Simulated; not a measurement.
# CSm3In, r2SCAN: a self-consistent calculation at fixed positions

Program: an electronic-structure code (development build), plane waves with its own PAW datasets. The cell is a known structure type with other elements put in, then strained and with its atoms displaced. It was generated, and needn't be a real material.

## Input

Lengths are in Å, energies in eV and positions fractional. Keys for the starting density, mixing and convergence are left out.

```yaml
crystal:
  lattice:
    - [4.938795, 0.001457, 0.003875]
    - [0.001457, 4.931354, 0.007325]
    - [0.003875, 0.007325, 4.932201]
  atoms:
    - { symbol: C, position: [0.503666, 0.484818, 0.498815] }
    - { symbol: Sm, position: [0.507673, 0.512888, 0.00762] }
    - { symbol: Sm, position: [0.018137, 0.507044, 0.478603] }
    - { symbol: Sm, position: [0.495016, 0.98762, 0.498299] }
    - { symbol: In, position: [0.00559, 0.009247, 0.991513] }
kpoints:
  mp_grid: { grid: [4, 4, 4], shift: [0.0, 0.5, 0.5] }
magnetization:
  spin_polarized: false
scf:
  occupations: { method: fermi_dirac }
  lower_state_search: standard
hamiltonian:
  pseudopotentials: { kind: paw }
  xc: r2scan
basis:
  ecutwfc: 500
```

## Result

- Free energy: -30624.7590 eV per cell, -6124.9518 eV per atom (its zero depends on the PAW datasets)
- Energy extrapolated to zero smearing: -30624.4922 eV per cell
- Valence electrons: 65
- k-points at the start of the run: 32
- Spin: not polarised

Electrons near each atom are the smooth valence density's integral over a sphere (radii in Å: C 1.06, Sm 1.40, In 1.40). The spheres may overlap, only waves up to 11 Å⁻¹ are summed, and the values aren't ionic charges.

| Atom | Electrons |
|---|---|
| C 1 | 3.78 |
| Sm 2 | 13.78 |
| Sm 3 | 13.78 |
| Sm 4 | 13.78 |
| In 5 | 11.54 |

Long-wave Fourier components of the smooth valence density, as its integral over the cell times exp(-iG·r), in electrons:

| h k l | d, Å | Re | Im |
|---|---|---|---|
| 1 0 0 | 4.939 | -5.32 | -1.50 |
| 0 0 1 | 4.932 | -5.17 | -1.84 |
| 0 1 0 | 4.931 | -5.25 | 1.54 |
| 1 0 1 | 3.493 | 1.65 | 1.29 |
| 0 1 1 | 3.493 | 1.68 | 1.54 |
| 1 1 0 | 3.491 | 1.71 | -1.36 |
| 1 -1 0 | 3.489 | 1.62 | 1.33 |
| 1 0 -1 | 3.487 | 1.91 | 1.78 |
| 0 1 -1 | 3.482 | 1.47 | -2.78 |
| 1 1 1 | 2.854 | 29.3 | -1.16 |
| 1 -1 -1 | 2.849 | 29.3 | -1.40 |
| 1 -1 1 | 2.847 | 29.4 | 0.90 |
| 1 1 -1 | 2.845 | 28.9 | -3.42 |
| 2 0 0 | 2.469 | 28.8 | -2.30 |

This state isn't known to be the ground state.
